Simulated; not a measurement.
# BiZn2Mg, a composed functional: a self-consistent calculation at fixed positions

Program: an electronic-structure code (development build), plane waves with its own PAW datasets. The cell is a known structure type with other elements put in, then strained and with its atoms displaced. It was generated, and needn't be a real material.

## Input

Lengths are in Å, energies in eV and positions fractional. Keys for the starting density, mixing and convergence are left out.

```yaml
crystal:
  lattice:
    - [-0.019221, 3.467793, 3.532061]
    - [3.489812, 0.049582, 3.463258]
    - [3.537528, 3.446706, 0.001866]
  atoms:
    - { symbol: Bi, position: [0.999332, 0.998711, 0.977596] }
    - { symbol: Zn, position: [0.229306, 0.253476, 0.258945] }
    - { symbol: Zn, position: [0.778286, 0.751036, 0.746757] }
    - { symbol: Mg, position: [0.499938, 0.483375, 0.516548] }
kpoints:
  mp_grid: { grid: [5, 5, 5], shift: [0.5, 0.5, 0.5] }
magnetization:
  spin_polarized: false
scf:
  occupations: { method: fermi_dirac, width: 0.0284 }
  lower_state_search: "off"
hamiltonian:
  pseudopotentials: { kind: paw }
  xc: { exchange: r2scan, correlation: pbe }
basis:
  ecutwfc: 500
```

## Result

- Free energy: -20984.7214 eV per cell, -5246.1804 eV per atom (its zero depends on the PAW datasets)
- Energy extrapolated to zero smearing: -20984.7185 eV per cell
- Valence electrons: 49
- k-points at the start of the run: 63
- Spin: not polarised

Electrons near each atom are the smooth valence density's integral over a sphere (radii in Å: Bi 1.40, Zn 1.40, Mg 1.40). The spheres may overlap, only waves up to 11 Å⁻¹ are summed, and the values aren't ionic charges.

| Atom | Electrons |
|---|---|
| Bi 1 | 12.83 |
| Zn 2 | 11.12 |
| Zn 3 | 11.14 |
| Mg 4 | 8.78 |

Long-wave Fourier components of the smooth valence density, as its integral over the cell times exp(-iG·r), in electrons:

| h k l | d, Å | Re | Im |
|---|---|---|---|
| 1 0 0 | 4.064 | 5.32 | -0.03 |
| 1 1 1 | 4.035 | 0.07 | 1.65 |
| 0 0 1 | 4.031 | 1.51 | 2.28 |
| 0 1 0 | 3.958 | 2.16 | -0.75 |
| 0 1 1 | 3.523 | -1.66 | 1.95 |
| 1 1 0 | 3.496 | -1.43 | 1.60 |
| 1 0 1 | 3.432 | -1.64 | 1.27 |
| 1 0 -1 | 2.506 | 27.5 | -0.27 |
| 2 1 1 | 2.474 | 27.0 | -0.18 |
| 1 1 2 | 2.469 | 27.2 | 0.02 |
| 1 2 1 | 2.458 | 27.2 | 0.62 |
| 1 -1 0 | 2.448 | 27.1 | -0.83 |
| 0 1 -1 | 2.424 | 26.9 | 0.58 |
| 0 1 2 | 2.130 | -0.11 | 1.95 |

This state isn't known to be the ground state.
